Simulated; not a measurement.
# AuCrS2, r2SCAN: a self-consistent calculation at fixed positions

Program: an electronic-structure code (development build), plane waves with its own PAW datasets. The cell is strained, with displaced atoms. It was generated, and needn't be a real material.

## Input

Lengths are in Å, energies in eV and positions fractional. Keys for the starting density, mixing and convergence are left out.

```yaml
crystal:
  lattice:
    - [1.783577, 3.056166, 0.002675]
    - [-1.77118, 3.049008, -0.002897]
    - [-1.763865, 1.013684, 7.228617]
  atoms:
    - { symbol: Au, position: [0.796649, 0.355246, 0.513632] }
    - { symbol: Cr, position: [0.266236, 0.329538, 0.998401] }
    - { symbol: S, position: [0.935489, 0.074963, 0.81358] }
    - { symbol: S, position: [0.756701, 0.548404, 0.176693] }
kpoints:
  mp_grid: { grid: [6, 6, 3], shift: [0.5, 0.0, 0.5] }
magnetization:
  spin_polarized: true
scf:
  occupations: { method: fermi_dirac }
hamiltonian:
  pseudopotentials: { kind: paw }
  xc: r2scan
basis:
  ecutwfc: 500
```

## Result

- Free energy: -18360.1818 eV per cell, -4590.0455 eV per atom (its zero depends on the PAW datasets)
- Energy extrapolated to zero smearing: -18360.1805 eV per cell
- Valence electrons: 45
- k-points at the start of the run: 54
- Spin: collinear
- Total spin moment of the cell: about 3.0 μB

Electrons near each atom are the smooth valence density's integral over a sphere (radii in Å: Au 1.40, Cr 1.40, S 1.32). The spheres may overlap, only waves up to 11 Å⁻¹ are summed, and the values aren't ionic charges. The spin moments are the program's own, from other spheres that don't overlap.

| Atom | Electrons | Spin moment, μB |
|---|---|---|
| Au 1 | 17.91 | -0.01 |
| Cr 2 | 13.43 | 2.59 |
| S 3 | 5.65 | -0.04 |
| S 4 | 5.51 | -0.04 |

Long-wave Fourier components of the smooth valence density, as its integral over the cell times exp(-iG·r), in electrons:

| h k l | d, Å | Re | Im |
|---|---|---|---|
| 0 0 1 | 7.231 | -0.11 | 1.75 |
| 0 0 2 | 3.616 | 19.3 | -2.40 |
| 1 0 0 | 3.048 | 5.07 | 5.70 |
| 0 1 1 | 3.035 | 5.20 | 4.71 |
| 1 1 0 | 3.023 | 0.80 | -6.95 |
| 1 0 -1 | 2.958 | -3.79 | -21.0 |
| 0 1 0 | 2.953 | -11.6 | -17.6 |
| 1 1 1 | 2.938 | -14.8 | 17.0 |
| 1 0 1 | 2.680 | -2.74 | -15.4 |
| 0 1 2 | 2.666 | -10.6 | -11.4 |
| 1 1 -1 | 2.660 | -11.7 | 9.39 |
| 0 1 -1 | 2.507 | -0.06 | -1.97 |
| 1 0 -2 | 2.507 | -1.90 | -1.09 |
| 1 1 2 | 2.497 | -4.80 | -1.47 |

This state isn't known to be the ground state.
